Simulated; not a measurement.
# Ag2F8Au2, a composed functional: a self-consistent calculation at fixed positions

Program: an electronic-structure code (development build), plane waves with its own PAW datasets. The cell is strained, with displaced atoms. It was generated, and needn't be a real material.

## Input

Lengths are in Å, energies in eV and positions fractional. Keys for the starting density, mixing and convergence are left out.

```yaml
crystal:
  lattice:
    - [0.017716, 5.882913, -0.112145]
    - [5.823945, 0.017716, -0.148791]
    - [3.05979, 3.055049, -5.737084]
  atoms:
    - { symbol: Ag, position: [0.270107, 0.259816, 0.487904] }
    - { symbol: Ag, position: [0.753606, 0.760803, 0.491842] }
    - { symbol: F, position: [0.545748, 0.054807, 0.233717] }
    - { symbol: F, position: [0.046409, 0.212372, 0.225368] }
    - { symbol: F, position: [0.206499, 0.721733, 0.242292] }
    - { symbol: F, position: [0.724708, 0.549118, 0.238771] }
    - { symbol: F, position: [0.947056, 0.779068, 0.764161] }
    - { symbol: F, position: [0.453971, 0.955513, 0.75034] }
    - { symbol: F, position: [0.290931, 0.447717, 0.764263] }
    - { symbol: F, position: [0.784083, 0.292084, 0.763189] }
    - { symbol: Au, position: [0.503602, 0.990826, 0.999693] }
    - { symbol: Au, position: [0.986517, 0.480977, 0.016894] }
kpoints:
  mp_grid: { grid: [4, 4, 3], shift: [0.0, 0.5, 0.5] }
magnetization:
  spin_polarized: false
scf:
  occupations: { method: fermi_dirac, width: 0.1061 }
  lower_state_search: "off"
hamiltonian:
  pseudopotentials: { kind: paw }
  xc: { exchange: r2scan, correlation: pbe }
basis:
  ecutwfc: 500
```

## Result

- Free energy: -47999.9932 eV per cell, -3999.9994 eV per atom (its zero depends on the PAW datasets)
- Energy extrapolated to zero smearing: -47999.9931 eV per cell
- Valence electrons: 132
- k-points at the start of the run: 24
- Spin: not polarised

Electrons near each atom are the smooth valence density's integral over a sphere (radii in Å: Ag 1.40, F 0.96, Au 1.40). The spheres may overlap, only waves up to 11 Å⁻¹ are summed, and the values aren't ionic charges.

| Atom | Electrons |
|---|---|
| Ag 1 | 17.69 |
| Ag 2 | 17.70 |
| F 3 | 6.70 |
| F 4 | 6.84 |
| F 5 | 6.78 |
| F 6 | 6.77 |
| F 7 | 6.72 |
| F 8 | 6.68 |
| F 9 | 6.70 |
| F 10 | 6.75 |
| Au 11 | 18.22 |
| Au 12 | 18.52 |

Long-wave Fourier components of the smooth valence density, as the integral over the cell of the density times exp(-iG·r), in electrons:

| h k l | d, Å | Re | Im |
|---|---|---|---|
| 0 0 1 | 5.598 | 3.08 | -3.60 |
| 1 0 1 | 5.288 | 1.95 | -0.86 |
| 0 1 1 | 5.272 | -0.63 | -0.85 |
| 1 0 0 | 5.127 | -1.38 | 2.25 |
| 0 1 0 | 5.060 | 0.07 | -1.25 |
| 1 1 1 | 4.145 | -10.4 | -4.65 |
| 1 -1 0 | 4.126 | -10.6 | -0.40 |
| 1 1 2 | 3.435 | -54.7 | 0.91 |
| 1 -1 -1 | 3.336 | -51.6 | 1.90 |
| 1 -1 1 | 3.307 | -52.4 | 2.06 |
| 1 1 0 | 3.237 | -52.2 | 1.00 |
| 0 1 2 | 3.216 | -0.15 | 0.30 |
| 1 0 2 | 3.206 | -1.07 | -1.46 |
| 1 0 -1 | 3.099 | 2.30 | 3.39 |

This state isn't known to be the ground state.
